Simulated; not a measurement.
# YPd2Si, PBE with spin-orbit coupling: a self-consistent calculation at fixed positions

Program: an electronic-structure code (development build), plane waves with its own PAW datasets. The cell is a known structure type with other elements put in, at an estimated volume. It was generated, and needn't be a real material.

## Input

Lengths are in Å, energies in eV and positions fractional. Keys for the starting density, mixing and convergence are left out.

```yaml
crystal:
  lattice:
    - [0.0, 3.260493, 3.260493]
    - [3.260493, 0.0, 3.260493]
    - [3.260493, 3.260493, 0.0]
  atoms:
    - { symbol: "Y", position: [0.5, 0.5, 0.5] }
    - { symbol: Pd, position: [0.25, 0.25, 0.25] }
    - { symbol: Pd, position: [0.75, 0.75, 0.75] }
    - { symbol: Si, position: [0.0, 0.0, 0.0] }
kpoints:
  mp_grid: { grid: [5, 5, 5], shift: [0.0, 0.0, 0.0] }
magnetization:
  noncollinear: true
  spin_orbit: true
scf:
  occupations: { method: fermi_dirac }
hamiltonian:
  pseudopotentials: { kind: paw_fr }
  xc: pbe
basis:
  ecutwfc: 420
```

## Result

- Free energy: -18437.8578 eV per cell, -4609.4644 eV per atom (its zero depends on the PAW datasets)
- Energy extrapolated to zero smearing: -18437.8190 eV per cell
- Valence electrons: 51
- k-points at the start of the run: 10
- Spin: spinor wavefunctions, with every site's spin moment under 0.01 μB

Electrons near each atom are the smooth valence density's integral over a sphere (radii in Å: Y 1.40, Pd 1.40, Si 1.40). The spheres may overlap, only waves up to 11 Å⁻¹ are summed, and the values aren't ionic charges.

| Atom | Electrons |
|---|---|
| Y 1 | 9.08 |
| Pd 2 | 17.37 |
| Pd 3 | 17.37 |
| Si 4 | 3.14 |

Long-wave Fourier components of the smooth valence density, as the integral over the cell of the density times exp(-iG·r), in electrons:

| h k l | d, Å | Re | Im |
|---|---|---|---|
| 0 0 1 | 3.765 | -4.86 | 0.00 |
| 0 1 0 | 3.765 | -4.86 | 0.00 |
| 1 0 0 | 3.765 | -4.86 | 0.00 |
| 1 1 1 | 3.765 | -4.86 | 0.00 |
| 0 1 1 | 3.260 | -17.8 | 0.00 |
| 1 0 1 | 3.260 | -17.8 | 0.00 |
| 1 1 0 | 3.260 | -17.8 | 0.00 |
| 0 1 -1 | 2.305 | 21.8 | 0.00 |
| 1 0 -1 | 2.305 | 21.8 | 0.00 |
| 1 1 2 | 2.305 | 21.8 | 0.00 |
| 1 2 1 | 2.305 | 21.8 | 0.00 |
| 1 -1 0 | 2.305 | 21.8 | 0.00 |
| 2 1 1 | 2.305 | 21.8 | 0.00 |
| 0 1 2 | 1.966 | -2.77 | 0.00 |

This state isn't known to be the ground state.
